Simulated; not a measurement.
# SLi2, r2SCAN: a self-consistent calculation at fixed positions

Program: an electronic-structure code (development build), plane waves with its own PAW datasets. The cell matches entry 1537944 of the Crystallography Open Database, at 1.007 times its volume per atom.

## Input

Lengths are in Å, energies in eV and positions fractional. Keys for the starting density, mixing and convergence are left out.

```yaml
crystal:
  lattice:
    - [0.0, 2.85151827, 2.85151827]
    - [2.85151827, 0.0, 2.85151827]
    - [2.85151827, 2.85151827, 0.0]
  atoms:
    - { symbol: S, position: [0.0, 0.0, 0.0] }
    - { symbol: Li, position: [0.25, 0.25, 0.25] }
    - { symbol: Li, position: [0.75, 0.75, 0.75] }
kpoints:
  mp_grid: { grid: [6, 6, 6], shift: [0.0, 0.0, 0.0] }
magnetization:
  spin_polarized: false
scf:
  occupations: { method: fermi_dirac }
  lower_state_search: "off"
hamiltonian:
  pseudopotentials: { kind: paw }
  xc: r2scan
basis:
  ecutwfc: 500
```

## Result

- Free energy: -1320.6155 eV per cell, -440.2052 eV per atom (its zero depends on the PAW datasets)
- Energy extrapolated to zero smearing: -1320.6155 eV per cell
- Valence electrons: 12
- k-points at the start of the run: 16
- Spin: not polarised

Electrons near each atom are the smooth valence density's integral over a sphere (radii in Å: S 1.32, Li 1.40). The spheres may overlap, only waves up to 11 Å⁻¹ are summed, and the values aren't ionic charges.

| Atom | Electrons |
|---|---|
| S 1 | 5.44 |
| Li 2 | 2.87 |
| Li 3 | 2.87 |

Long-wave Fourier components of the smooth valence density, as its integral over the cell times exp(-iG·r), in electrons:

| h k l | d, Å | Re | Im |
|---|---|---|---|
| 0 0 1 | 3.293 | 3.16 | 0.00 |
| 0 1 0 | 3.293 | 3.16 | 0.00 |
| 1 0 0 | 3.293 | 3.16 | 0.00 |
| 1 1 1 | 3.293 | 3.16 | 0.00 |
| 0 1 1 | 2.852 | -1.16 | 0.00 |
| 1 0 1 | 2.852 | -1.16 | 0.00 |
| 1 1 0 | 2.852 | -1.16 | 0.00 |
| 0 1 -1 | 2.016 | 3.78 | 0.00 |
| 1 0 -1 | 2.016 | 3.78 | 0.00 |
| 1 1 2 | 2.016 | 3.78 | 0.00 |
| 1 -1 0 | 2.016 | 3.78 | 0.00 |
| 1 2 1 | 2.016 | 3.78 | 0.00 |
| 2 1 1 | 2.016 | 3.78 | 0.00 |
| 0 1 2 | 1.720 | 0.21 | 0.00 |

This state isn't known to be the ground state.
